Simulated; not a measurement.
# Ni2Sn2Tm, PBE: a self-consistent calculation at fixed positions

Program: an electronic-structure code (development build), plane waves with its own PAW datasets. The cell is a known structure type with other elements put in, then strained and with its atoms displaced. It was generated, and needn't be a real material.

## Input

Lengths are in Å, energies in eV and positions fractional. Keys for the starting density, mixing and convergence are left out.

```yaml
crystal:
  lattice:
    - [-0.024745, 4.022309, 0.001392]
    - [4.063023, -0.024745, -0.014084]
    - [2.036288, 1.997087, -4.92188]
  atoms:
    - { symbol: Ni, position: [0.739392, 0.252385, 0.517298] }
    - { symbol: Ni, position: [0.246663, 0.731432, 0.494388] }
    - { symbol: Sn, position: [0.382775, 0.397505, 0.239084] }
    - { symbol: Sn, position: [0.621217, 0.646358, 0.742348] }
    - { symbol: Tm, position: [0.024227, 0.99666, 0.01325] }
kpoints:
  mp_grid: { grid: [5, 5, 4], shift: [0.5, 0.5, 0.5] }
magnetization:
  spin_polarized: false
scf:
  occupations: { method: fermi_dirac }
  lower_state_search: "off"
hamiltonian:
  pseudopotentials: { kind: paw }
  xc: pbe
basis:
  ecutwfc: 420
```

## Result

- Free energy: -36638.9583 eV per cell, -7327.7917 eV per atom (its zero depends on the PAW datasets)
- Energy extrapolated to zero smearing: -36638.7413 eV per cell
- Valence electrons: 87
- k-points at the start of the run: 50
- Spin: not polarised

Electrons near each atom are the smooth valence density's integral over a sphere (radii in Å: Ni 1.38, Sn 1.40, Tm 1.40). The spheres may overlap, only waves up to 11 Å⁻¹ are summed, and the values aren't ionic charges.

| Atom | Electrons |
|---|---|
| Ni 1 | 18.13 |
| Ni 2 | 18.15 |
| Sn 3 | 12.93 |
| Sn 4 | 13.02 |
| Tm 5 | 20.97 |

Long-wave Fourier components of the smooth valence density, as its integral over the cell times exp(-iG·r), in electrons:

| h k l | d, Å | Re | Im |
|---|---|---|---|
| 0 0 1 | 4.915 | -12.5 | -0.43 |
| 0 1 1 | 3.764 | 8.05 | 0.06 |
| 0 1 0 | 3.746 | 2.10 | 2.16 |
| 1 0 0 | 3.723 | 2.62 | -2.55 |
| 1 0 1 | 3.722 | 2.40 | -4.75 |
| 1 -1 0 | 2.876 | 4.07 | -0.49 |
| 1 1 1 | 2.841 | 4.00 | -6.23 |
| 0 1 2 | 2.559 | 18.6 | -2.16 |
| 0 1 -1 | 2.542 | 23.4 | -0.44 |
| 1 0 -1 | 2.541 | 25.8 | -1.46 |
| 1 0 2 | 2.540 | 26.4 | -3.50 |
| 1 -1 -1 | 2.488 | 38.8 | -0.51 |
| 1 -1 1 | 2.477 | 37.6 | -4.66 |
| 1 1 2 | 2.464 | 37.0 | -3.52 |

This state isn't known to be the ground state.
